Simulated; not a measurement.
# Ru8B2Nd2, PBE: a self-consistent calculation at fixed positions

Program: an electronic-structure code (development build), plane waves with its own PAW datasets. The cell is a known structure type with other elements put in, then strained and with its atoms displaced. It was generated, and needn't be a real material.

## Input

Lengths are in Å, energies in eV and positions fractional. Keys for the starting density, mixing and convergence are left out.

```yaml
crystal:
  lattice:
    - [2.632417, 4.591088, 0.021999]
    - [-2.664497, 4.609609, 0.013871]
    - [0.010941, 0.027877, 7.109233]
  atoms:
    - { symbol: Ru, position: [0.327133, 0.347067, 0.98346] }
    - { symbol: Ru, position: [0.653771, 0.670939, 0.986634] }
    - { symbol: B, position: [0.315891, 0.340105, 0.511841] }
    - { symbol: B, position: [0.679386, 0.677049, 0.500117] }
    - { symbol: Ru, position: [0.504644, 0.498974, 0.280127] }
    - { symbol: Ru, position: [0.514765, 0.990483, 0.291589] }
    - { symbol: Ru, position: [0.995396, 0.496329, 0.285195] }
    - { symbol: Ru, position: [0.994456, 0.514717, 0.723833] }
    - { symbol: Ru, position: [0.528059, 0.982796, 0.707109] }
    - { symbol: Ru, position: [0.498786, 0.498376, 0.715611] }
    - { symbol: Nd, position: [0.01137, 0.989256, 0.999958] }
    - { symbol: Nd, position: [0.007319, 0.993256, 0.507617] }
kpoints:
  mp_grid: { grid: [4, 4, 3], shift: [0.0, 0.5, 0.0] }
magnetization:
  spin_polarized: false
scf:
  occupations: { method: fermi_dirac }
  lower_state_search: "off"
hamiltonian:
  pseudopotentials: { kind: paw }
  xc: pbe
basis:
  ecutwfc: 420
```

## Result

- Free energy: -62001.3970 eV per cell, -5166.7831 eV per atom (its zero depends on the PAW datasets)
- Energy extrapolated to zero smearing: -62000.8702 eV per cell
- Valence electrons: 162
- k-points at the start of the run: 24
- Spin: not polarised

Electrons near each atom are the smooth valence density's integral over a sphere (radii in Å: Ru 1.40, B 1.15, Nd 1.40). The spheres may overlap, only waves up to 11 Å⁻¹ are summed, and the values aren't ionic charges.

| Atom | Electrons |
|---|---|
| Ru 1 | 15.48 |
| Ru 2 | 15.55 |
| B 3 | 3.22 |
| B 4 | 3.41 |
| Ru 5 | 15.44 |
| Ru 6 | 15.51 |
| Ru 7 | 15.54 |
| Ru 8 | 15.80 |
| Ru 9 | 15.75 |
| Ru 10 | 15.68 |
| Nd 11 | 11.62 |
| Nd 12 | 11.69 |

Long-wave Fourier components of the smooth valence density, as its integral over the cell times exp(-iG·r), in electrons:

| h k l | d, Å | Re | Im |
|---|---|---|---|
| 0 0 1 | 7.109 | 4.65 | 3.52 |
| 0 1 0 | 4.604 | -21.4 | 4.80 |
| 1 1 0 | 4.600 | -19.9 | 1.29 |
| 1 0 0 | 4.577 | -20.6 | 2.53 |
| 1 1 1 | 3.876 | -4.91 | -1.23 |
| 0 1 1 | 3.867 | -8.90 | -0.68 |
| 0 1 -1 | 3.862 | -5.71 | 1.13 |
| 1 0 1 | 3.860 | -4.32 | -2.37 |
| 1 1 -1 | 3.848 | -0.02 | 0.36 |
| 1 0 -1 | 3.837 | -4.00 | -1.49 |
| 0 0 2 | 3.554 | -18.8 | 3.57 |
| 1 1 2 | 2.823 | 18.7 | -4.23 |
| 1 0 2 | 2.816 | 17.5 | -4.78 |
| 0 1 2 | 2.815 | 19.9 | -3.34 |

This state isn't known to be the ground state.
